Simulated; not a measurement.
# Ag2Hg2As2S6, r2SCAN: a self-consistent calculation at fixed positions

Program: an electronic-structure code (development build), plane waves with its own PAW datasets. The cell is a slab in vacuum. It was generated, and needn't be a real material.

## Input

Lengths are in Å, energies in eV and positions fractional. Keys for the starting density, mixing and convergence are left out.

```yaml
crystal:
  lattice:
    - [6.356311, 0.0, 0.0]
    - [-3.171412, -5.661081, 0.0]
    - [0.0, 0.0, 21.95993394]
  atoms:
    - { symbol: Ag, position: [0.20335, 0.134888, 0.46102569] }
    - { symbol: Ag, position: [0.436955, 0.482909, 0.61293144] }
    - { symbol: Hg, position: [0.782911, 0.117408, 0.60915497] }
    - { symbol: Hg, position: [0.871023, 0.537335, 0.44892672] }
    - { symbol: As, position: [0.521841, 0.820666, 0.44044646] }
    - { symbol: As, position: [0.082659, 0.777189, 0.59805787] }
    - { symbol: S, position: [0.538863, 0.511277, 0.40331612] }
    - { symbol: S, position: [0.785278, 0.78787, 0.55196997] }
    - { symbol: S, position: [0.062295, 0.50975, 0.53866077] }
    - { symbol: S, position: [0.252444, 0.830961, 0.38706856] }
    - { symbol: S, position: [0.859755, 0.096243, 0.40000097] }
    - { symbol: S, position: [0.38754, 0.098292, 0.54815222] }
kpoints:
  mp_grid: { grid: [3, 3, 1], shift: [0.0, 0.0, 0.0] }
magnetization:
  spin_polarized: false
scf:
  occupations: { method: fermi_dirac }
  lower_state_search: "off"
hamiltonian:
  pseudopotentials: { kind: paw }
  xc: r2scan
efield:
  axis: 3
  dipole_correction: true
basis:
  ecutwfc: 500
```

## Result

- Free energy: -58025.8852 eV per cell, -4835.4904 eV per atom (its zero depends on the PAW datasets)
- Energy extrapolated to zero smearing: -58025.8026 eV per cell
- Valence electrons: 144
- k-points at the start of the run: 5
- Spin: not polarised

Electrons near each atom are the smooth valence density's integral over a sphere (radii in Å: Ag 1.40, Hg 1.40, As 1.40, S 1.32). The spheres may overlap, only waves up to 11 Å⁻¹ are summed, and the values aren't ionic charges.

| Atom | Electrons |
|---|---|
| Ag 1 | 18.13 |
| Ag 2 | 17.87 |
| Hg 3 | 18.53 |
| Hg 4 | 18.76 |
| As 5 | 14.45 |
| As 6 | 14.39 |
| S 7 | 5.47 |
| S 8 | 5.46 |
| S 9 | 5.53 |
| S 10 | 5.40 |
| S 11 | 5.33 |
| S 12 | 5.38 |

Long-wave Fourier components of the smooth valence density, as its integral over the cell times exp(-iG·r), in electrons:

| h k l | d, Å | Re | Im |
|---|---|---|---|
| 0 0 1 | 21.960 | -124 | 11.4 |
| 0 0 2 | 10.980 | 72.1 | -13.6 |
| 0 0 3 | 7.320 | -12.1 | 2.71 |
| 0 1 0 | 5.661 | 0.18 | 6.65 |
| 1 0 0 | 5.545 | 3.37 | 2.03 |
| 1 -1 0 | 5.540 | 5.35 | -3.34 |
| 0 0 4 | 5.490 | -32.9 | 17.7 |
| 0 1 1 | 5.482 | 3.69 | -7.55 |
| 0 1 -1 | 5.482 | -4.53 | -4.34 |
| 1 0 1 | 5.377 | -6.90 | -1.01 |
| 1 0 -1 | 5.377 | -2.09 | -0.62 |
| 1 -1 1 | 5.372 | -9.89 | 8.09 |
| 1 -1 -1 | 5.372 | 0.68 | 2.83 |
| 0 1 2 | 5.032 | -4.70 | 5.58 |

This state isn't known to be the ground state.
